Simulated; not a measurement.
# Nb4Sr2O8, a composed functional: a self-consistent calculation at fixed positions

Program: an electronic-structure code (development build), plane waves with its own PAW datasets. The cell is a known structure type with other elements put in, at an estimated volume. It was generated, and needn't be a real material.

## Input

Lengths are in Å, energies in eV and positions fractional. Keys for the starting density, mixing and convergence are left out.

```yaml
crystal:
  lattice:
    - [0.0, 6.01521525, 0.0]
    - [6.01521525, 0.0, 0.0]
    - [3.00760763, 3.00760763, -4.94776613]
  atoms:
    - { symbol: Nb, position: [0.5, 0.5, 0.0] }
    - { symbol: Nb, position: [0.0, 0.5, 0.5] }
    - { symbol: Nb, position: [0.0, 0.5, 0.0] }
    - { symbol: Nb, position: [0.0, 0.0, 0.5] }
    - { symbol: Sr, position: [0.375, 0.125, 0.75] }
    - { symbol: Sr, position: [0.625, 0.875, 0.25] }
    - { symbol: O, position: [0.3464, 0.4608, 0.3534] }
    - { symbol: O, position: [0.9608, 0.3002, 0.8534] }
    - { symbol: O, position: [0.8002, 0.1858, 0.3534] }
    - { symbol: O, position: [0.6858, 0.8464, 0.8534] }
    - { symbol: O, position: [0.6536, 0.5392, 0.6466] }
    - { symbol: O, position: [0.0392, 0.6998, 0.1466] }
    - { symbol: O, position: [0.1998, 0.8142, 0.6466] }
    - { symbol: O, position: [0.3142, 0.1536, 0.1466] }
kpoints:
  mp_grid: { grid: [4, 4, 4], shift: [0.0, 0.0, 0.0] }
magnetization:
  spin_polarized: false
scf:
  occupations: { method: fermi_dirac }
  lower_state_search: "off"
hamiltonian:
  pseudopotentials: { kind: paw }
  xc:
    exchange: { pbe: { weight: 1.0, kappa: 0.793, mu: 0.2434 } }
    correlation: pbesol
basis:
  ecutwfc: 420
```

## Result

- Free energy: -30003.9133 eV per cell, -2143.1367 eV per atom (its zero depends on the PAW datasets)
- Energy extrapolated to zero smearing: -30003.7785 eV per cell
- Valence electrons: 120
- k-points at the start of the run: 14
- Spin: not polarised

Electrons near each atom are the smooth valence density's integral over a sphere (radii in Å: Nb 1.40, Sr 1.40, O 0.95). The spheres may overlap, only waves up to 11 Å⁻¹ are summed, and the values aren't ionic charges.

| Atom | Electrons |
|---|---|
| Nb 1 | 12.23 |
| Nb 2 | 12.23 |
| Nb 3 | 12.23 |
| Nb 4 | 12.23 |
| Sr 5 | 8.14 |
| Sr 6 | 8.14 |
| O 7 | 5.86 |
| O 8 | 5.86 |
| O 9 | 5.86 |
| O 10 | 5.86 |
| O 11 | 5.86 |
| O 12 | 5.86 |
| O 13 | 5.86 |
| O 14 | 5.86 |

Long-wave Fourier components of the smooth valence density, as its integral over the cell times exp(-iG·r), in electrons:

| h k l | d, Å | Re | Im |
|---|---|---|---|
| 0 1 0 | 5.140 | -13.3 | 0.00 |
| 0 1 1 | 5.140 | -13.3 | 0.00 |
| 1 0 0 | 5.140 | 13.3 | 0.00 |
| 1 0 1 | 5.140 | -13.3 | 0.00 |
| 1 1 0 | 3.225 | -7.21 | 0.00 |
| 1 1 2 | 3.225 | 7.21 | 0.00 |
| 1 -1 1 | 3.225 | 7.21 | 0.00 |
| 1 -1 -1 | 3.225 | -7.21 | 0.00 |
| 0 2 1 | 3.008 | -10.2 | 0.00 |
| 2 0 1 | 3.008 | 10.2 | 0.00 |
| 0 1 -1 | 2.892 | -7.79 | 0.00 |
| 1 0 -1 | 2.892 | -7.79 | 0.00 |
| 0 1 2 | 2.892 | -7.79 | 0.00 |
| 1 0 2 | 2.892 | 7.79 | 0.00 |

This state isn't known to be the ground state.
